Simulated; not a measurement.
# CdIn2Te4, a composed functional: a self-consistent calculation at fixed positions

Program: an electronic-structure code (development build), plane waves with its own PAW datasets. The cell is strained, with displaced atoms. It was generated, and needn't be a real material.

## Input

Lengths are in Å, energies in eV and positions fractional. Keys for the starting density, mixing and convergence are left out.

```yaml
crystal:
  lattice:
    - [-0.013763, 6.407198, -0.206359]
    - [6.19992, -0.013763, -0.020307]
    - [3.113371, 3.402927, -6.550371]
  atoms:
    - { symbol: Cd, position: [0.998912, 0.969165, 0.997426] }
    - { symbol: In, position: [0.49486, 0.510455, 0.968694] }
    - { symbol: In, position: [0.713749, 0.23727, 0.532212] }
    - { symbol: Te, position: [0.39778, 0.461955, 0.713868] }
    - { symbol: Te, position: [0.63951, 0.160268, 0.253343] }
    - { symbol: Te, position: [0.888165, 0.841802, 0.73765] }
    - { symbol: Te, position: [0.090046, 0.639038, 0.244768] }
kpoints:
  mp_grid: { grid: [3, 3, 3], shift: [0.5, 0.5, 0.5] }
magnetization:
  spin_polarized: false
scf:
  occupations: { method: fermi_dirac }
  lower_state_search: "off"
hamiltonian:
  pseudopotentials: { kind: paw }
  xc:
    exchange: { pbe: { weight: 1.0, kappa: 0.98, mu: 0.2126 } }
    correlation: lyp
basis:
  ecutwfc: 420
```

## Result

- Free energy: -47323.3571 eV per cell, -6760.4796 eV per atom (its zero depends on the PAW datasets)
- Energy extrapolated to zero smearing: -47323.3547 eV per cell
- Valence electrons: 110
- k-points at the start of the run: 14
- Spin: not polarised

Electrons near each atom are the smooth valence density's integral over a sphere (radii in Å: Cd 1.40, In 1.40, Te 1.40). The spheres may overlap, only waves up to 11 Å⁻¹ are summed, and the values aren't ionic charges.

| Atom | Electrons |
|---|---|
| Cd 1 | 18.78 |
| In 2 | 11.61 |
| In 3 | 11.52 |
| Te 4 | 14.25 |
| Te 5 | 14.17 |
| Te 6 | 14.18 |
| Te 7 | 14.24 |

Long-wave Fourier components of the smooth valence density, as its integral over the cell times exp(-iG·r), in electrons:

| h k l | d, Å | Re | Im |
|---|---|---|---|
| 0 0 1 | 6.427 | 14.0 | 4.16 |
| 1 0 1 | 5.880 | 11.9 | -15.2 |
| 0 1 1 | 5.599 | 0.52 | 9.27 |
| 1 0 0 | 5.586 | 6.60 | 13.9 |
| 0 1 0 | 5.570 | 0.17 | 0.46 |
| 1 -1 0 | 4.463 | 15.2 | -7.55 |
| 1 1 1 | 4.442 | 16.5 | 5.03 |
| 1 1 2 | 3.741 | 30.7 | -37.2 |
| 1 -1 1 | 3.736 | 23.2 | 41.1 |
| 1 0 2 | 3.671 | 3.61 | 3.47 |
| 1 -1 -1 | 3.599 | 34.0 | -42.9 |
| 1 1 0 | 3.572 | 38.8 | 45.2 |
| 0 1 2 | 3.536 | 9.54 | -8.74 |
| 0 1 -1 | 3.514 | 12.6 | 16.4 |

This state isn't known to be the ground state.
